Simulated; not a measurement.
# O4Ca2Co2Cl2, a composed functional: a self-consistent calculation at fixed positions

Program: an electronic-structure code (development build), plane waves with its own PAW datasets. The cell is a known structure type with other elements put in, at an estimated volume. It was generated, and needn't be a real material.

## Input

Lengths are in Å, energies in eV and positions fractional. Keys for the starting density, mixing and convergence are left out.

```yaml
crystal:
  lattice:
    - [0.0, 3.808458, 0.0]
    - [4.973978, -1.904229, 0.0]
    - [2.027805, 0.0, -8.42698]
  atoms:
    - { symbol: O, position: [0.6815, 0.363, 0.9461] }
    - { symbol: O, position: [0.3185, 0.637, 0.0539] }
    - { symbol: Ca, position: [0.6079, 0.2158, 0.7065] }
    - { symbol: Ca, position: [0.3921, 0.7842, 0.2935] }
    - { symbol: Co, position: [0.1372, 0.2744, 0.9999] }
    - { symbol: Co, position: [0.8628, 0.7256, 0.0001] }
    - { symbol: Cl, position: [0.3354, 0.6708, 0.6245] }
    - { symbol: Cl, position: [0.6646, 0.3292, 0.3755] }
    - { symbol: O, position: [0.0253, 0.0506, 0.8367] }
    - { symbol: O, position: [0.9747, 0.9494, 0.1633] }
kpoints:
  mp_grid: { grid: [3, 2, 1], shift: [0, 0, 0] }
magnetization:
  spin_polarized: false
scf:
  occupations: { method: fermi_dirac }
hamiltonian:
  pseudopotentials: { kind: paw }
  xc:
    exchange: pbe
    correlation: pbe
    exx: { coeff: 0.319, omega: 0.162 }
basis:
  ecutwfc: 420
```

## Result

The hybrid ran on the mesh above. Its free energy and density were then corrected to a 5×4×2 mesh, by adding the change that a PBE run showed between the two meshes.

- Free energy: -18320.8324 eV per cell, -1832.0832 eV per atom (its zero depends on the PAW datasets)
- Valence electrons: 92
- k-points at the start of the run: 4
- Spin: not polarised

Electrons near each atom are the smooth valence density's integral over a sphere (radii in Å: O 0.95, Ca 1.40, Co 1.39, Cl 1.28). The spheres may overlap, only waves up to 11 Å⁻¹ are summed, and the values aren't ionic charges.

| Atom | Electrons |
|---|---|
| O 1 | 5.71 |
| O 2 | 5.71 |
| Ca 3 | 8.51 |
| Ca 4 | 8.51 |
| Co 5 | 17.03 |
| Co 6 | 17.03 |
| Cl 7 | 6.28 |
| Cl 8 | 6.28 |
| O 9 | 5.73 |
| O 10 | 5.73 |

Long-wave Fourier components of the smooth valence density, as its integral over the cell times exp(-iG·r), in electrons:

| h k l | d, Å | Re | Im |
|---|---|---|---|
| 0 0 1 | 8.427 | 35.3 | 0.00 |
| 0 1 0 | 4.836 | -3.12 | 0.00 |
| 0 1 1 | 4.695 | 10.1 | 0.00 |
| 0 0 2 | 4.213 | 19.5 | 0.00 |
| 0 1 -1 | 3.826 | -14.9 | 0.00 |
| 0 1 2 | 3.624 | -7.05 | 0.00 |
| 1 0 0 | 3.544 | 8.64 | 0.00 |
| 1 -1 0 | 3.544 | 8.64 | 0.00 |
| 1 0 1 | 3.372 | 19.6 | 0.00 |
| 1 -1 -1 | 3.372 | 19.6 | 0.00 |
| 1 0 -1 | 3.171 | 27.0 | 0.00 |
| 1 -1 1 | 3.171 | 27.0 | 0.00 |
| 0 1 -2 | 2.862 | -21.1 | 0.00 |
| 1 0 2 | 2.834 | 9.99 | 0.00 |

This state isn't known to be the ground state.
